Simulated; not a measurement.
# H4Ti2Fe2, PBE: a self-consistent calculation at fixed positions

Program: an electronic-structure code (development build), plane waves with its own PAW datasets. The cell is strained, with displaced atoms. It was generated, and needn't be a real material.

## Input

Lengths are in Å, energies in eV and positions fractional. Keys for the starting density, mixing and convergence are left out.

```yaml
crystal:
  lattice:
    - [4.715028, -0.009588, 0.033068]
    - [-0.586844, 4.66979, -0.163484]
    - [0.019912, -0.096964, 2.742832]
  atoms:
    - { symbol: H, position: [0.978945, 0.0024, 0.998681] }
    - { symbol: Ti, position: [0.295103, 0.262252, 0.505726] }
    - { symbol: Ti, position: [0.695371, 0.791247, 0.480052] }
    - { symbol: H, position: [0.50643, 0.992946, 0.05478] }
    - { symbol: H, position: [0.996827, 0.504455, 0.539346] }
    - { symbol: H, position: [0.534603, 0.522496, 0.007925] }
    - { symbol: Fe, position: [0.180658, 0.729345, 0.946378] }
    - { symbol: Fe, position: [0.819012, 0.273702, 0.003622] }
kpoints:
  mp_grid: { grid: [4, 4, 7], shift: [0.5, 0.5, 0.5] }
magnetization:
  spin_polarized: false
scf:
  occupations: { method: fermi_dirac }
  lower_state_search: "off"
hamiltonian:
  pseudopotentials: { kind: paw }
  xc: pbe
basis:
  ecutwfc: 420
```

## Result

- Free energy: -14025.4363 eV per cell, -1753.1795 eV per atom (its zero depends on the PAW datasets)
- Energy extrapolated to zero smearing: -14025.3474 eV per cell
- Valence electrons: 60
- k-points at the start of the run: 56
- Spin: not polarised

Electrons near each atom are the smooth valence density's integral over a sphere (radii in Å: H 0.66, Ti 1.40, Fe 1.40). The spheres may overlap, only waves up to 11 Å⁻¹ are summed, and the values aren't ionic charges.

| Atom | Electrons |
|---|---|
| H 1 | 0.78 |
| Ti 2 | 11.19 |
| Ti 3 | 11.32 |
| H 4 | 0.72 |
| H 5 | 0.74 |
| H 6 | 0.72 |
| Fe 7 | 16.21 |
| Fe 8 | 16.30 |

Long-wave Fourier components of the smooth valence density, as its integral over the cell times exp(-iG·r), in electrons:

| h k l | d, Å | Re | Im |
|---|---|---|---|
| 1 0 0 | 4.677 | 5.78 | 0.18 |
| 0 1 0 | 4.660 | -2.11 | -0.08 |
| 1 -1 0 | 3.531 | -9.09 | 2.88 |
| 1 1 0 | 3.111 | 5.12 | 1.73 |
| 0 0 1 | 2.738 | 8.82 | 2.67 |
| 0 1 -1 | 2.436 | -0.20 | 0.67 |
| 1 0 1 | 2.368 | 14.7 | 2.68 |
| 1 0 -1 | 2.357 | 6.51 | -0.96 |
| 2 0 0 | 2.338 | -19.9 | -0.71 |
| 0 2 0 | 2.330 | -27.2 | 3.95 |
| 0 1 1 | 2.292 | -5.06 | -1.07 |
| 1 -1 1 | 2.226 | -24.6 | -4.95 |
| 2 -1 0 | 2.205 | -19.1 | -1.55 |
| 1 -2 0 | 2.199 | 1.90 | 1.94 |

This state isn't known to be the ground state.
